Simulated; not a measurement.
# RhLiO2, LDA with spin-orbit coupling: a self-consistent calculation at fixed positions

Program: an electronic-structure code (development build), plane waves with its own PAW datasets. The cell is strained, with displaced atoms. It was generated, and needn't be a real material.

## Input

Lengths are in Å, energies in eV and positions fractional. Keys for the starting density, mixing and convergence are left out.

```yaml
crystal:
  lattice:
    - [3.010934, -0.050664, -0.056388]
    - [-1.549343, 2.70042, 0.058709]
    - [-1.609093, 0.972643, 4.888543]
  atoms:
    - { symbol: Rh, position: [0.022243, 0.976061, 0.002632], spin: 1, spin_axis: [-0.30722, 0.1857, 0.93335] }
    - { symbol: Li, position: [0.508185, 0.514276, 0.477855] }
    - { symbol: O, position: [0.264424, 0.771093, 0.737698] }
    - { symbol: O, position: [0.819671, 0.213236, 0.241019] }
kpoints:
  mp_grid: { grid: [7, 7, 4], shift: [0.5, 0.5, 0.5] }
magnetization:
  noncollinear: true
  spin_orbit: true
scf:
  occupations: { method: fermi_dirac, width: 0.0227 }
hamiltonian:
  pseudopotentials: { kind: paw_fr }
  xc: lda
basis:
  ecutwfc: 420
```

## Result

- Free energy: -7592.0859 eV per cell, -1898.0215 eV per atom (its zero depends on the PAW datasets)
- Energy extrapolated to zero smearing: -7592.0859 eV per cell
- Valence electrons: 32
- k-points at the start of the run: 196
- Spin: spinor wavefunctions, with every site's spin moment under 0.01 μB

Electrons near each atom are the smooth valence density's integral over a sphere (radii in Å: Rh 1.40, Li 1.40, O 0.95). The spheres may overlap, only waves up to 11 Å⁻¹ are summed, and the values aren't ionic charges.

| Atom | Electrons |
|---|---|
| Rh 1 | 16.36 |
| Li 2 | 3.41 |
| O 3 | 5.56 |
| O 4 | 5.62 |

Long-wave Fourier components of the smooth valence density, as the integral over the cell of the density times exp(-iG·r), in electrons:

| h k l | d, Å | Re | Im |
|---|---|---|---|
| 0 0 1 | 4.847 | 11.4 | -0.55 |
| 1 -1 -1 | 2.636 | 4.83 | -1.39 |
| 0 1 0 | 2.619 | 9.01 | 1.63 |
| 1 0 0 | 2.537 | 8.58 | -1.55 |
| 0 1 1 | 2.527 | 3.08 | 0.41 |
| 1 -1 0 | 2.463 | 3.39 | -0.26 |
| 1 0 -1 | 2.453 | 3.28 | 1.04 |
| 0 0 2 | 2.423 | 2.90 | -0.83 |
| 1 -1 -2 | 2.192 | 14.6 | -5.02 |
| 0 1 -1 | 2.131 | 15.0 | 0.77 |
| 1 0 1 | 2.087 | 14.5 | -2.17 |
| 0 1 2 | 1.990 | 4.29 | 0.34 |
| 1 0 -2 | 1.953 | 4.25 | 0.11 |
| 1 -1 1 | 1.921 | 6.59 | -2.68 |

This state isn't known to be the ground state.
